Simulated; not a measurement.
# Lu2HfSn, r2SCAN with spin-orbit coupling: a self-consistent calculation at fixed positions

Program: an electronic-structure code (development build), plane waves with its own PAW datasets. The cell is a known structure type with other elements put in, then strained and with its atoms displaced. It was generated, and needn't be a real material.

## Input

Lengths are in Å, energies in eV and positions fractional. Keys for the starting density, mixing and convergence are left out.

```yaml
crystal:
  lattice:
    - [-0.004487, 3.38778, 3.404294]
    - [3.4097, -0.005588, 3.405395]
    - [3.395774, 3.374955, 0.008337]
  atoms:
    - { symbol: Lu, position: [0.227292, 0.24634, 0.291756] }
    - { symbol: Lu, position: [0.781055, 0.663605, 0.816299] }
    - { symbol: Hf, position: [0.020899, 0.949661, 0.089537] }
    - { symbol: Sn, position: [0.553964, 0.484314, 0.481088] }
kpoints:
  mp_grid: { grid: [5, 5, 5], shift: [0.5, 0.0, 0.5] }
magnetization:
  noncollinear: true
  spin_orbit: true
scf:
  occupations: { method: fermi_dirac }
hamiltonian:
  pseudopotentials: { kind: paw_fr }
  xc: r2scan
basis:
  ecutwfc: 500
```

## Result

- Free energy: -51171.8260 eV per cell, -12792.9565 eV per atom (its zero depends on the PAW datasets)
- Energy extrapolated to zero smearing: -51171.7608 eV per cell
- Valence electrons: 90
- k-points at the start of the run: 63
- Spin: spinor wavefunctions, with every site's spin moment under 0.01 μB

Electrons near each atom are the smooth valence density's integral over a sphere (radii in Å: Lu 1.40, Hf 1.40, Sn 1.40). The spheres may overlap, only waves up to 11 Å⁻¹ are summed, and the values aren't ionic charges.

| Atom | Electrons |
|---|---|
| Lu 1 | 23.38 |
| Lu 2 | 23.38 |
| Hf 3 | 24.33 |
| Sn 4 | 12.69 |

Long-wave Fourier components of the smooth valence density, as its integral over the cell times exp(-iG·r), in electrons:

| h k l | d, Å | Re | Im |
|---|---|---|---|
| 0 1 0 | 3.930 | -0.50 | 2.47 |
| 1 0 0 | 3.928 | 17.3 | 0.49 |
| 1 1 1 | 3.921 | 9.42 | -6.32 |
| 0 0 1 | 3.909 | 10.0 | -13.0 |
| 0 1 1 | 3.405 | -9.17 | -0.56 |
| 1 1 0 | 3.401 | -8.28 | -8.08 |
| 1 0 1 | 3.384 | -10.1 | -1.21 |
| 1 2 1 | 2.409 | 49.1 | 4.63 |
| 1 -1 0 | 2.407 | 44.7 | -17.3 |
| 1 0 -1 | 2.403 | 47.1 | 12.3 |
| 2 1 1 | 2.401 | 47.6 | -13.2 |
| 0 1 -1 | 2.396 | 38.4 | 27.3 |
| 1 1 2 | 2.394 | 41.9 | -23.9 |
| 0 2 1 | 2.056 | 18.1 | 1.65 |

This state isn't known to be the ground state.
